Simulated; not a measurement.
# Sb4Se4Ir4, LDA with spin-orbit coupling: a self-consistent calculation at fixed positions

Program: an electronic-structure code (development build), plane waves with its own PAW datasets. The cell is a known structure type with other elements put in, then strained and with its atoms displaced. It was generated, and needn't be a real material.

## Input

Lengths are in Å, energies in eV and positions fractional. Keys for the starting density, mixing and convergence are left out.

```yaml
crystal:
  lattice:
    - [6.146281, -0.022726, 0.135384]
    - [-0.022726, 6.268995, -0.078241]
    - [0.135384, -0.078241, 6.254902]
  atoms:
    - { symbol: Sb, position: [0.387301, 0.382197, 0.384657] }
    - { symbol: Sb, position: [0.10226, 0.617639, 0.89299] }
    - { symbol: Sb, position: [0.871033, 0.119418, 0.613555] }
    - { symbol: Sb, position: [0.617047, 0.889033, 0.115303] }
    - { symbol: Se, position: [0.612883, 0.615942, 0.620315] }
    - { symbol: Se, position: [0.883963, 0.38634, 0.118878] }
    - { symbol: Se, position: [0.117868, 0.879413, 0.381521] }
    - { symbol: Se, position: [0.378637, 0.118307, 0.88617] }
    - { symbol: Ir, position: [0.996371, 0.00812, 0.000582] }
    - { symbol: Ir, position: [0.502601, 0.996298, 0.501517] }
    - { symbol: Ir, position: [0.51112, 0.501351, 0.0018] }
    - { symbol: Ir, position: [0.003291, 0.50058, 0.495265] }
kpoints:
  mp_grid: { grid: [3, 3, 3], shift: [0.5, 0.0, 0.5] }
magnetization:
  noncollinear: true
  spin_orbit: true
scf:
  occupations: { method: fermi_dirac, width: 0.114 }
hamiltonian:
  pseudopotentials: { kind: paw_fr }
  xc: lda
basis:
  ecutwfc: 420
```

## Result

- Free energy: -93667.0982 eV per cell, -7805.5915 eV per atom (its zero depends on the PAW datasets)
- Energy extrapolated to zero smearing: -93667.0956 eV per cell
- Valence electrons: 192
- k-points at the start of the run: 14
- Spin: spinor wavefunctions, with every site's spin moment under 0.01 μB

Electrons near each atom are the smooth valence density's integral over a sphere (radii in Å: Sb 1.40, Se 1.40, Ir 1.40). The spheres may overlap, only waves up to 11 Å⁻¹ are summed, and the values aren't ionic charges.

| Atom | Electrons |
|---|---|
| Sb 1 | 13.35 |
| Sb 2 | 13.32 |
| Sb 3 | 13.33 |
| Sb 4 | 13.39 |
| Se 5 | 15.19 |
| Se 6 | 15.27 |
| Se 7 | 15.13 |
| Se 8 | 15.18 |
| Ir 9 | 16.13 |
| Ir 10 | 16.15 |
| Ir 11 | 16.07 |
| Ir 12 | 16.11 |

Long-wave Fourier components of the smooth valence density, as the integral over the cell of the density times exp(-iG·r), in electrons:

| h k l | d, Å | Re | Im |
|---|---|---|---|
| 0 1 0 | 6.267 | -0.31 | -0.44 |
| 0 0 1 | 6.249 | 0.71 | -1.37 |
| 1 0 0 | 6.142 | -0.11 | 2.49 |
| 0 1 -1 | 4.481 | -0.10 | -4.20 |
| 1 0 1 | 4.479 | 0.55 | -3.55 |
| 1 -1 0 | 4.401 | -1.32 | -3.87 |
| 1 1 0 | 4.372 | -0.73 | -3.50 |
| 0 1 1 | 4.371 | 0.24 | -3.20 |
| 1 0 -1 | 4.288 | 2.42 | 5.25 |
| 1 -1 1 | 3.683 | 11.3 | 1.64 |
| 1 1 1 | 3.606 | 9.39 | -4.30 |
| 1 1 -1 | 3.560 | 7.85 | 0.80 |
| 1 -1 -1 | 3.519 | 10.9 | -5.08 |
| 0 2 0 | 3.134 | 49.9 | -0.95 |

This state isn't known to be the ground state.
